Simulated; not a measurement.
# Ba2CuWO6, r2SCAN: a self-consistent calculation at fixed positions

Program: an electronic-structure code (development build), plane waves with its own PAW datasets. The cell is disordered. It was generated, and needn't be a real material.

## Input

Lengths are in Å, energies in eV and positions fractional. Keys for the starting density, mixing and convergence are left out.

```yaml
crystal:
  lattice:
    - [4.887413, 1.396656, -0.23157]
    - [-3.450899, 3.953146, 1.337675]
    - [0.381593, -0.7621, 5.412926]
  atoms:
    - { symbol: Ba, position: [0.974602, 0.243898, 0.136327] }
    - { symbol: Ba, position: [0.516679, 0.53092, 0.702457] }
    - { symbol: Cu, position: [0.978089, 0.067153, 0.652383] }
    - { symbol: W, position: [0.400194, 0.01184, 0.440376] }
    - { symbol: O, position: [0.640153, 0.126669, 0.7798] }
    - { symbol: O, position: [0.047215, 0.629705, 0.667056] }
    - { symbol: O, position: [0.078385, 0.727667, 0.209038] }
    - { symbol: O, position: [0.437289, 0.636768, 0.243814] }
    - { symbol: O, position: [0.513279, 0.864324, 0.003889] }
    - { symbol: O, position: [0.782994, 0.744904, 0.297993] }
kpoints:
  mp_grid: { grid: [4, 4, 4], shift: [0.0, 0.0, 0.5] }
magnetization:
  spin_polarized: false
scf:
  occupations: { method: gaussian, width: 0.0584 }
  lower_state_search: "off"
hamiltonian:
  pseudopotentials: { kind: paw }
  xc: r2scan
basis:
  ecutwfc: 500
```

## Result

- Free energy: -32353.6936 eV per cell, -3235.3694 eV per atom (its zero depends on the PAW datasets)
- Energy extrapolated to zero smearing: -32353.6883 eV per cell
- Valence electrons: 89
- k-points at the start of the run: 32
- Spin: not polarised

Electrons near each atom are the smooth valence density's integral over a sphere (radii in Å: Ba 1.40, Cu 1.40, W 1.40, O 0.95). The spheres may overlap, only waves up to 11 Å⁻¹ are summed, and the values aren't ionic charges.

| Atom | Electrons |
|---|---|
| Ba 1 | 7.56 |
| Ba 2 | 7.58 |
| Cu 3 | 18.62 |
| W 4 | 12.17 |
| O 5 | 5.67 |
| O 6 | 5.53 |
| O 7 | 5.56 |
| O 8 | 5.60 |
| O 9 | 5.57 |
| O 10 | 5.59 |

Long-wave Fourier components of the smooth valence density, as its integral over the cell times exp(-iG·r), in electrons:

| h k l | d, Å | Re | Im |
|---|---|---|---|
| 0 0 1 | 5.451 | -14.2 | 5.75 |
| 0 1 0 | 4.882 | 19.1 | 6.05 |
| 1 0 0 | 4.609 | 5.86 | 1.21 |
| 1 -1 0 | 4.411 | 2.22 | 10.1 |
| 0 1 1 | 3.834 | 4.06 | 10.1 |
| 1 0 1 | 3.569 | -10.7 | 11.6 |
| 1 -1 -1 | 3.542 | -2.91 | 1.68 |
| 1 0 -1 | 3.472 | 0.03 | -4.46 |
| 0 1 -1 | 3.467 | -23.0 | -6.01 |
| 1 -1 1 | 3.326 | -11.2 | 13.0 |
| 1 1 0 | 2.810 | 7.72 | -3.43 |
| 0 0 2 | 2.725 | -15.3 | -15.4 |
| 1 -2 0 | 2.676 | -5.13 | 7.10 |
| 1 1 1 | 2.578 | -6.60 | 13.2 |

This state isn't known to be the ground state.
